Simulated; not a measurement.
# Ti2Ge4, PBE: a self-consistent calculation at fixed positions

Program: an electronic-structure code (development build), plane waves with its own PAW datasets. The cell is a known structure type with other elements put in, at an estimated volume. It was generated, and needn't be a real material.

## Input

Lengths are in Å, energies in eV and positions fractional. Keys for the starting density, mixing and convergence are left out.

```yaml
crystal:
  lattice:
    - [5.39854018, 0.0, 0.0]
    - [0.0, 5.39854018, 0.0]
    - [0.0, 0.0, 3.73240763]
  atoms:
    - { symbol: Ti, position: [0.0, 0.0, 0.0] }
    - { symbol: Ti, position: [0.5, 0.5, 0.5] }
    - { symbol: Ge, position: [0.3056, 0.3056, 0.0] }
    - { symbol: Ge, position: [0.1944, 0.8056, 0.5] }
    - { symbol: Ge, position: [0.6944, 0.6944, 0.0] }
    - { symbol: Ge, position: [0.8056, 0.1944, 0.5] }
kpoints:
  mp_grid: { grid: [4, 4, 5], shift: [0.5, 0.5, 0.5] }
magnetization:
  spin_polarized: false
scf:
  occupations: { method: gaussian, width: 0.2044 }
hamiltonian:
  pseudopotentials: { kind: paw }
  xc: pbe
basis:
  ecutwfc: 420
```

## Result

- Free energy: -22174.5042 eV per cell, -3695.7507 eV per atom (its zero depends on the PAW datasets)
- Energy extrapolated to zero smearing: -22174.4412 eV per cell
- Valence electrons: 80
- k-points at the start of the run: 9
- Spin: not polarised

Electrons near each atom are the smooth valence density's integral over a sphere (radii in Å: Ti 1.40, Ge 1.40). The spheres may overlap, only waves up to 11 Å⁻¹ are summed, and the values aren't ionic charges.

| Atom | Electrons |
|---|---|
| Ti 1 | 11.59 |
| Ti 2 | 11.59 |
| Ge 3 | 13.11 |
| Ge 4 | 13.11 |
| Ge 5 | 13.11 |
| Ge 6 | 13.11 |

Long-wave Fourier components of the smooth valence density, as its integral over the cell times exp(-iG·r), in electrons:

| h k l | d, Å | Re | Im |
|---|---|---|---|
| 1 1 0 | 3.817 | 22.5 | 0.00 |
| 1 -1 0 | 3.817 | 22.5 | 0.00 |
| 0 1 1 | 3.070 | 1.58 | 0.00 |
| 0 1 -1 | 3.070 | 1.58 | 0.00 |
| 1 0 1 | 3.070 | 1.58 | 0.00 |
| 1 0 -1 | 3.070 | 1.58 | 0.00 |
| 0 2 0 | 2.699 | -14.4 | 0.00 |
| 2 0 0 | 2.699 | -14.4 | 0.00 |
| 1 1 1 | 2.669 | -31.8 | 0.00 |
| 1 1 -1 | 2.669 | -31.8 | 0.00 |
| 1 -1 1 | 2.669 | 31.8 | 0.00 |
| 1 -1 -1 | 2.669 | 31.8 | 0.00 |
| 1 2 0 | 2.414 | 20.2 | 0.00 |
| 1 -2 0 | 2.414 | -20.2 | 0.00 |

This state isn't known to be the ground state.
